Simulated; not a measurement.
# Ag6K2Se4, r2SCAN: a self-consistent calculation at fixed positions

Program: an electronic-structure code (development build), plane waves with its own PAW datasets. The cell matches entry 8103421 of the Crystallography Open Database, at 1.018 times its volume per atom.

## Input

Lengths are in Å, energies in eV and positions fractional. Keys for the starting density, mixing and convergence are left out.

```yaml
crystal:
  lattice:
    - [8.35595543, 2.20544904, 0.0]
    - [8.35595543, -2.20544904, 0.0]
    - [3.80091837, 0.0, -7.95093558]
  atoms:
    - { symbol: Ag, position: [0.68846, 0.68846, 0.55987] }
    - { symbol: Ag, position: [0.31154, 0.31154, 0.44013] }
    - { symbol: K, position: [0.13545, 0.13545, 0.9526] }
    - { symbol: K, position: [0.86455, 0.86455, 0.0474] }
    - { symbol: Ag, position: [0.59465, 0.59465, 0.35129] }
    - { symbol: Ag, position: [0.40535, 0.40535, 0.64871] }
    - { symbol: Se, position: [0.51514, 0.51514, 0.78714] }
    - { symbol: Se, position: [0.48486, 0.48486, 0.21286] }
    - { symbol: Se, position: [0.20383, 0.20383, 0.29386] }
    - { symbol: Se, position: [0.79617, 0.79617, 0.70614] }
    - { symbol: Ag, position: [0.05605, 0.05605, 0.60162] }
    - { symbol: Ag, position: [0.94395, 0.94395, 0.39838] }
kpoints:
  mp_grid: { grid: [4, 4, 3], shift: [0.5, 0.5, 0.0] }
magnetization:
  spin_polarized: false
scf:
  occupations: { method: fermi_dirac, width: 0.1095 }
  lower_state_search: "off"
hamiltonian:
  pseudopotentials: { kind: paw }
  xc: r2scan
basis:
  ecutwfc: 500
```

## Result

- Free energy: -70627.2364 eV per cell, -5885.6030 eV per atom (its zero depends on the PAW datasets)
- Energy extrapolated to zero smearing: -70627.2294 eV per cell
- Valence electrons: 196
- k-points at the start of the run: 16
- Spin: not polarised

Electrons near each atom are the smooth valence density's integral over a sphere (radii in Å: Ag 1.40, K 1.40, Se 1.40). The spheres may overlap, only waves up to 11 Å⁻¹ are summed, and the values aren't ionic charges.

| Atom | Electrons |
|---|---|
| Ag 1 | 18.03 |
| Ag 2 | 18.03 |
| K 3 | 7.81 |
| K 4 | 7.81 |
| Ag 5 | 18.03 |
| Ag 6 | 18.03 |
| Se 7 | 15.06 |
| Se 8 | 15.06 |
| Se 9 | 15.01 |
| Se 10 | 15.01 |
| Ag 11 | 18.06 |
| Ag 12 | 18.06 |

Long-wave Fourier components of the smooth valence density, as its integral over the cell times exp(-iG·r), in electrons:

| h k l | d, Å | Re | Im |
|---|---|---|---|
| 0 0 1 | 7.951 | -68.7 | 0.00 |
| 1 1 0 | 7.539 | 17.1 | 0.00 |
| 1 1 1 | 7.250 | -3.61 | 0.00 |
| 1 1 -1 | 4.574 | 13.9 | 0.00 |
| 1 1 2 | 4.382 | -7.85 | 0.00 |
| 0 1 0 | 4.234 | -18.2 | 0.00 |
| 1 0 0 | 4.234 | -18.2 | 0.00 |
| 2 2 1 | 4.173 | 20.5 | 0.00 |
| 0 0 2 | 3.975 | -12.6 | 0.00 |
| 0 1 1 | 3.940 | -11.1 | 0.00 |
| 1 0 1 | 3.940 | -11.1 | 0.00 |
| 2 2 0 | 3.769 | 5.89 | 0.00 |
| 2 2 2 | 3.625 | -27.9 | 0.00 |
| 0 1 -1 | 3.562 | 15.4 | 0.00 |

This state isn't known to be the ground state.
